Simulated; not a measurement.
# Fe2O4Tl2, PBE +U with spin-orbit coupling: a self-consistent calculation at fixed positions

Program: an electronic-structure code (development build), plane waves with its own PAW datasets. The cell is strained, with displaced atoms. It was generated, and needn't be a real material.

## Input

Lengths are in Å, energies in eV and positions fractional. Keys for the starting density, mixing and convergence are left out.

```yaml
crystal:
  lattice:
    - [5.751036, -0.013903, -0.077924]
    - [-2.887558, 4.897914, 0.043977]
    - [-0.060379, -3.255555, 4.951051]
  atoms:
    - { symbol: Fe, position: [0.381203, 0.749663, 0.117213], spin: 4, spin_axis: [-0.01019, -0.54939, 0.83551] }
    - { symbol: Fe, position: [0.623648, 0.25527, 0.87825], spin: 4, spin_axis: [-0.01019, -0.54939, 0.83551] }
    - { symbol: O, position: [0.508344, 0.00737, 0.500381] }
    - { symbol: O, position: [0.5063, 0.002083, 0.002987] }
    - { symbol: O, position: [0.0011, 0.496626, 0.999258] }
    - { symbol: O, position: [0.503889, 0.498226, 0.996402] }
    - { symbol: Tl, position: [0.129343, 0.252675, 0.374021] }
    - { symbol: Tl, position: [0.87487, 0.750016, 0.626688] }
kpoints:
  mp_grid: { grid: [4, 5, 4], shift: [0.5, 0.0, 0.0] }
magnetization:
  noncollinear: true
  spin_orbit: true
scf:
  occupations: { method: fermi_dirac }
hamiltonian:
  pseudopotentials: { kind: paw_fr }
  xc: pbe
  hubbard:
    projectors: all-electron-ortho-atomic
    sites: [{ species: Fe, l: d, u_eff: 5.93 }]
basis:
  ecutwfc: 420
```

## Result

- Free energy: -34182.3263 eV per cell, -4272.7908 eV per atom (its zero depends on the PAW datasets)
- Energy extrapolated to zero smearing: -34182.3261 eV per cell
- Valence electrons: 82
- k-points at the start of the run: 80
- Spin: spinor wavefunctions
- Total spin moment of the cell: about (0.0, 0.0, 0.0) μB

Electrons near each atom are the smooth valence density's integral over a sphere (radii in Å: Fe 1.40, O 0.95, Tl 1.40). The spheres may overlap, only waves up to 11 Å⁻¹ are summed, and the values aren't ionic charges. The spin moments are the program's own, under a smooth weight round each atom that overlaps its neighbours', so an atom can show some of a neighbour's spin and they needn't add up to the total.

| Atom | Electrons | Spin moment (x, y, z), μB |
|---|---|---|
| Fe 1 | 17.14 | 3.17, 1.71, 1.03 |
| Fe 2 | 17.21 | -3.17, -1.70, -1.04 |
| O 3 | 5.65 | -0.02, -0.01, -0.01 |
| O 4 | 5.83 | 0.07, 0.04, 0.02 |
| O 5 | 5.78 | -0.01, -0.01, 0.00 |
| O 6 | 5.80 | -0.07, -0.04, -0.02 |
| Tl 7 | 11.09 | -0.01, -0.01, 0.00 |
| Tl 8 | 11.09 | 0.01, 0.01, 0.00 |

Eigenvalues of the Hubbard occupation matrices (spin and orbital together):

- Fe 1 3d: 0.14 0.14 0.22 0.25 0.26 0.98 0.98 0.99 0.99 0.99
- Fe 2 3d: 0.14 0.14 0.22 0.25 0.25 0.98 0.98 0.98 0.99 0.99

Long-wave Fourier components of the smooth valence density, as its integral over the cell times exp(-iG·r), in electrons:

| h k l | d, Å | Re | Im |
|---|---|---|---|
| 0 0 1 | 4.953 | 17.1 | 0.38 |
| 1 -1 0 | 4.746 | -15.5 | 0.07 |
| 1 0 0 | 4.662 | -16.9 | 0.72 |
| 0 1 -1 | 4.643 | -15.8 | 0.71 |
| 1 0 -1 | 4.161 | -1.08 | 0.07 |
| 0 1 0 | 4.089 | -0.60 | -0.48 |
| 1 -1 1 | 4.083 | 0.21 | 0.26 |
| 1 -1 -1 | 3.011 | -36.1 | 0.25 |
| 0 1 -2 | 2.955 | -35.6 | 1.05 |
| 1 0 1 | 2.939 | -35.6 | 0.24 |
| 2 -1 0 | 2.875 | 34.8 | -0.69 |
| 1 -2 1 | 2.842 | 34.5 | 0.89 |
| 1 1 -1 | 2.830 | 34.4 | -1.70 |
| 1 0 -2 | 2.573 | -3.52 | -0.08 |

This state isn't known to be the ground state.
